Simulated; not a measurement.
# B4Ir4Ca2, PBE: a self-consistent calculation at fixed positions

Program: an electronic-structure code (development build), plane waves with its own PAW datasets. The cell is strained, with displaced atoms. It was generated, and needn't be a real material.

## Input

Lengths are in Å, energies in eV and positions fractional. Keys for the starting density, mixing and convergence are left out.

```yaml
crystal:
  lattice:
    - [0.033636, 4.702269, 3.007609]
    - [-0.030155, -4.72711, 3.046736]
    - [5.360879, 0.049381, -3.023996]
  atoms:
    - { symbol: B, position: [0.321208, 0.703591, 0.021379] }
    - { symbol: B, position: [0.630538, 0.280876, 0.999871] }
    - { symbol: B, position: [0.479146, 0.599125, 0.535602] }
    - { symbol: B, position: [0.117211, 0.922718, 0.487156] }
    - { symbol: Ir, position: [0.373347, 0.341894, 0.655784] }
    - { symbol: Ir, position: [0.630245, 0.607061, 0.261726] }
    - { symbol: Ir, position: [0.364039, 0.878651, 0.746497] }
    - { symbol: Ir, position: [0.135675, 0.626503, 0.249525] }
    - { symbol: Ca, position: [0.973408, 0.009023, 0.957127] }
    - { symbol: Ca, position: [0.814297, 0.252728, 0.533094] }
kpoints:
  mp_grid: { grid: [4, 4, 4], shift: [0.5, 0.0, 0.5] }
magnetization:
  spin_polarized: false
scf:
  occupations: { method: fermi_dirac }
  lower_state_search: "off"
hamiltonian:
  pseudopotentials: { kind: paw }
  xc: pbe
basis:
  ecutwfc: 420
```

## Result

- Free energy: -52001.4487 eV per cell, -5200.1449 eV per atom (its zero depends on the PAW datasets)
- Energy extrapolated to zero smearing: -52001.4071 eV per cell
- Valence electrons: 100
- k-points at the start of the run: 32
- Spin: not polarised

Electrons near each atom are the smooth valence density's integral over a sphere (radii in Å: B 1.15, Ir 1.40, Ca 1.40). The spheres may overlap, only waves up to 11 Å⁻¹ are summed, and the values aren't ionic charges.

| Atom | Electrons |
|---|---|
| B 1 | 2.87 |
| B 2 | 3.05 |
| B 3 | 3.75 |
| B 4 | 3.67 |
| Ir 5 | 16.56 |
| Ir 6 | 16.20 |
| Ir 7 | 16.56 |
| Ir 8 | 16.40 |
| Ca 9 | 8.46 |
| Ca 10 | 8.51 |

Long-wave Fourier components of the smooth valence density, as the integral over the cell of the density times exp(-iG·r), in electrons:

| h k l | d, Å | Re | Im |
|---|---|---|---|
| 0 0 1 | 5.362 | -9.37 | 1.36 |
| 1 -1 0 | 4.714 | -0.42 | -1.50 |
| 0 1 -1 | 4.627 | -8.99 | -14.8 |
| 0 1 0 | 4.604 | -11.1 | 10.2 |
| 1 0 0 | 4.603 | -11.2 | -14.0 |
| 1 0 -1 | 4.573 | -7.12 | 14.8 |
| 1 -1 1 | 3.565 | 1.37 | -0.51 |
| 1 -1 -1 | 3.517 | -0.20 | 1.80 |
| 1 1 -1 | 3.027 | -0.90 | 0.31 |
| 0 1 -2 | 2.939 | 23.1 | -28.0 |
| 1 0 1 | 2.934 | 17.8 | -9.93 |
| 0 1 1 | 2.921 | 22.2 | 25.8 |
| 1 0 -2 | 2.911 | 20.5 | 6.06 |
| 1 -2 1 | 2.716 | 1.51 | -3.94 |

This state isn't known to be the ground state.
